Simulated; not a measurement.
# SmCs2Cd2Se6, a composed functional: a self-consistent calculation at fixed positions

Program: an electronic-structure code (development build), plane waves with its own PAW datasets. The cell is a crystal's, with a point defect. It was generated, and needn't be a real material.

## Input

Lengths are in Å, energies in eV and positions fractional. Keys for the starting density, mixing and convergence are left out.

```yaml
crystal:
  lattice:
    - [4.18829, 0.085276, -0.053043]
    - [1.937662, -7.625514, 0.167025]
    - [0.138188, 0.27478, -11.386651]
  atoms:
    - { symbol: Sm, position: [0.992807, 0.000265, 0.50354] }
    - { symbol: Cs, position: [0.747008, 0.507557, 0.749512] }
    - { symbol: Cs, position: [0.245135, 0.490614, 0.247298] }
    - { symbol: Cd, position: [0.465948, 0.081662, 0.74921] }
    - { symbol: Cd, position: [0.546666, 0.915757, 0.252222] }
    - { symbol: Se, position: [0.381536, 0.23778, 0.952502] }
    - { symbol: Se, position: [0.609652, 0.75218, 0.44681] }
    - { symbol: Se, position: [0.616074, 0.761897, 0.052512] }
    - { symbol: Se, position: [0.386105, 0.243027, 0.549031] }
    - { symbol: Se, position: [0.043595, 0.881469, 0.751223] }
    - { symbol: Se, position: [0.94038, 0.11637, 0.255235] }
kpoints:
  mp_grid: { grid: [5, 3, 2], shift: [0.0, 0.5, 0.5] }
magnetization:
  spin_polarized: false
scf:
  occupations: { method: fermi_dirac }
  lower_state_search: "off"
hamiltonian:
  pseudopotentials: { kind: paw }
  xc: { exchange: b88, correlation: none }
basis:
  ecutwfc: 420
```

## Result

- Free energy: -68422.9653 eV per cell, -6220.2696 eV per atom (its zero depends on the PAW datasets)
- Energy extrapolated to zero smearing: -68422.6227 eV per cell
- Valence electrons: 170
- k-points at the start of the run: 15
- Spin: not polarised

Electrons near each atom are the smooth valence density's integral over a sphere (radii in Å: Sm 1.40, Cs 1.40, Cd 1.40, Se 1.40). The spheres may overlap, only waves up to 11 Å⁻¹ are summed, and the values aren't ionic charges.

| Atom | Electrons |
|---|---|
| Sm 1 | 13.65 |
| Cs 2 | 6.69 |
| Cs 3 | 6.69 |
| Cd 4 | 18.89 |
| Cd 5 | 18.92 |
| Se 6 | 14.74 |
| Se 7 | 15.07 |
| Se 8 | 14.76 |
| Se 9 | 15.07 |
| Se 10 | 15.03 |
| Se 11 | 15.02 |

Long-wave Fourier components of the smooth valence density, as its integral over the cell times exp(-iG·r), in electrons:

| h k l | d, Å | Re | Im |
|---|---|---|---|
| 0 0 1 | 11.374 | -15.6 | -0.51 |
| 0 1 0 | 7.657 | 57.0 | 0.32 |
| 0 1 -1 | 6.500 | -28.7 | -0.13 |
| 0 1 1 | 6.213 | 3.03 | 0.71 |
| 0 0 2 | 5.687 | -17.3 | 0.52 |
| 0 1 -2 | 4.675 | -23.5 | -1.74 |
| 0 1 2 | 4.463 | -24.0 | -0.74 |
| 1 0 0 | 4.078 | -33.7 | 2.53 |
| 1 1 0 | 3.997 | -32.0 | 2.10 |
| 1 0 1 | 3.883 | 7.17 | 0.03 |
| 0 2 0 | 3.828 | -12.4 | -0.46 |
| 1 0 -1 | 3.796 | -26.9 | -1.43 |
| 0 0 3 | 3.791 | -8.35 | -0.62 |
| 1 1 1 | 3.782 | -32.2 | 0.59 |

This state isn't known to be the ground state.
